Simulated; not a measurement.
# BTmRh3, r2SCAN: a self-consistent calculation at fixed positions

Program: an electronic-structure code (development build), plane waves with its own PAW datasets. The cell is strained, with displaced atoms. It was generated, and needn't be a real material.

## Input

Lengths are in Å, energies in eV and positions fractional. Keys for the starting density, mixing and convergence are left out.

```yaml
crystal:
  lattice:
    - [4.091416, -0.006053, 0.020307]
    - [-0.006053, 4.155719, 0.065481]
    - [0.020307, 0.065481, 3.990108]
  atoms:
    - { symbol: B, position: [0.504972, 0.472151, 0.487727] }
    - { symbol: Tm, position: [0.020009, 0.015352, 0.981614] }
    - { symbol: Rh, position: [0.014678, 0.476899, 0.501383] }
    - { symbol: Rh, position: [0.470423, 0.015809, 0.48141] }
    - { symbol: Rh, position: [0.495873, 0.496025, 0.998414] }
kpoints:
  mp_grid: { grid: [5, 4, 5], shift: [0.0, 0.5, 0.0] }
magnetization:
  spin_polarized: false
scf:
  occupations: { method: methfessel_paxton, width: 0.013 }
  lower_state_search: standard
hamiltonian:
  pseudopotentials: { kind: paw }
  xc: r2scan
basis:
  ecutwfc: 500
```

## Result

- Free energy: -32326.6447 eV per cell, -6465.3289 eV per atom (its zero depends on the PAW datasets)
- Energy extrapolated to zero smearing: -32326.6447 eV per cell
- Valence electrons: 77
- k-points at the start of the run: 50
- Spin: not polarised

Electrons near each atom are the smooth valence density's integral over a sphere (radii in Å: B 1.15, Tm 1.40, Rh 1.40). The spheres may overlap, only waves up to 11 Å⁻¹ are summed, and the values aren't ionic charges.

| Atom | Electrons |
|---|---|
| B 1 | 3.84 |
| Tm 2 | 21.11 |
| Rh 3 | 16.68 |
| Rh 4 | 16.70 |
| Rh 5 | 16.73 |

Long-wave Fourier components of the smooth valence density, as its integral over the cell times exp(-iG·r), in electrons:

| h k l | d, Å | Re | Im |
|---|---|---|---|
| 0 1 0 | 4.154 | 3.22 | -5.72 |
| 1 0 0 | 4.091 | 3.25 | -6.24 |
| 0 0 1 | 3.988 | 3.23 | 0.67 |
| 0 1 1 | 2.924 | 6.17 | 1.54 |
| 1 -1 0 | 2.920 | 6.98 | -1.23 |
| 1 1 0 | 2.910 | 5.93 | -4.13 |
| 1 0 1 | 2.870 | 5.85 | 3.67 |
| 1 0 -1 | 2.842 | 5.80 | -2.39 |
| 0 1 -1 | 2.832 | 5.99 | 0.54 |
| 1 1 1 | 2.385 | 37.8 | 0.92 |
| 1 -1 -1 | 2.373 | 37.4 | -2.23 |
| 1 -1 1 | 2.339 | 36.3 | 2.58 |
| 1 1 -1 | 2.318 | 36.1 | -3.84 |
| 0 2 0 | 2.077 | 33.0 | -1.13 |

This state isn't known to be the ground state.
